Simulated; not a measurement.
# Ni2Cr4O8, r2SCAN: a self-consistent calculation at fixed positions

Program: an electronic-structure code (development build), plane waves with its own PAW datasets. The cell is strained, with displaced atoms. It was generated, and needn't be a real material.

## Input

Lengths are in Å, energies in eV and positions fractional. Keys for the starting density, mixing and convergence are left out.

```yaml
crystal:
  lattice:
    - [0.009294, 4.161719, 4.180265]
    - [4.215105, 0.144221, 4.045338]
    - [4.306054, 4.117741, 0.053273]
  atoms:
    - { symbol: Ni, position: [0.995067, 0.00346, 0.008077] }
    - { symbol: Ni, position: [0.241465, 0.253692, 0.252629] }
    - { symbol: Cr, position: [0.613343, 0.625609, 0.637155] }
    - { symbol: Cr, position: [0.135631, 0.619375, 0.614748] }
    - { symbol: Cr, position: [0.624187, 0.609264, 0.111805] }
    - { symbol: Cr, position: [0.633312, 0.119488, 0.606214] }
    - { symbol: O, position: [0.380877, 0.386833, 0.399115] }
    - { symbol: O, position: [0.411378, 0.855435, 0.849205] }
    - { symbol: O, position: [0.369741, 0.411725, 0.851986] }
    - { symbol: O, position: [0.860669, 0.430633, 0.864964] }
    - { symbol: O, position: [0.851498, 0.380779, 0.395966] }
    - { symbol: O, position: [0.853273, 0.856934, 0.89605] }
    - { symbol: O, position: [0.370456, 0.859725, 0.377652] }
    - { symbol: O, position: [0.871758, 0.859748, 0.406131] }
kpoints:
  mp_grid: { grid: [4, 4, 4], shift: [0.0, 0.5, 0.5] }
magnetization:
  spin_polarized: false
scf:
  occupations: { method: fermi_dirac }
  lower_state_search: "off"
hamiltonian:
  pseudopotentials: { kind: paw }
  xc: r2scan
basis:
  ecutwfc: 500
```

## Result

- Free energy: -29768.1850 eV per cell, -2126.2989 eV per atom (its zero depends on the PAW datasets)
- Energy extrapolated to zero smearing: -29767.9000 eV per cell
- Valence electrons: 140
- k-points at the start of the run: 32
- Spin: not polarised

Electrons near each atom are the smooth valence density's integral over a sphere (radii in Å: Ni 1.38, Cr 1.40, O 0.95). The spheres may overlap, only waves up to 11 Å⁻¹ are summed, and the values aren't ionic charges.

| Atom | Electrons |
|---|---|
| Ni 1 | 17.86 |
| Ni 2 | 18.15 |
| Cr 3 | 14.31 |
| Cr 4 | 14.38 |
| Cr 5 | 14.35 |
| Cr 6 | 14.13 |
| O 7 | 5.82 |
| O 8 | 5.79 |
| O 9 | 5.76 |
| O 10 | 5.83 |
| O 11 | 5.73 |
| O 12 | 5.69 |
| O 13 | 5.74 |
| O 14 | 5.78 |

Long-wave Fourier components of the smooth valence density, as the integral over the cell of the density times exp(-iG·r), in electrons:

| h k l | d, Å | Re | Im |
|---|---|---|---|
| 1 1 1 | 4.855 | -0.55 | -5.87 |
| 1 0 0 | 4.840 | -2.68 | 2.60 |
| 0 0 1 | 4.764 | -3.65 | 2.24 |
| 0 1 0 | 4.629 | -5.43 | 3.77 |
| 0 1 1 | 4.254 | -4.86 | -0.83 |
| 1 1 0 | 4.082 | 1.50 | -0.29 |
| 1 0 1 | 4.064 | -0.37 | -0.88 |
| 1 0 -1 | 2.976 | 27.2 | 5.86 |
| 1 1 2 | 2.975 | 27.3 | 2.73 |
| 2 1 1 | 2.949 | 27.0 | 2.85 |
| 1 2 1 | 2.916 | 27.2 | 2.34 |
| 1 -1 0 | 2.903 | 27.2 | 3.53 |
| 0 1 -1 | 2.815 | 27.0 | 4.52 |
| 0 1 2 | 2.565 | 22.3 | 20.0 |

This state isn't known to be the ground state. Spin polarisation was switched off, and a magnetic state may lie much lower.
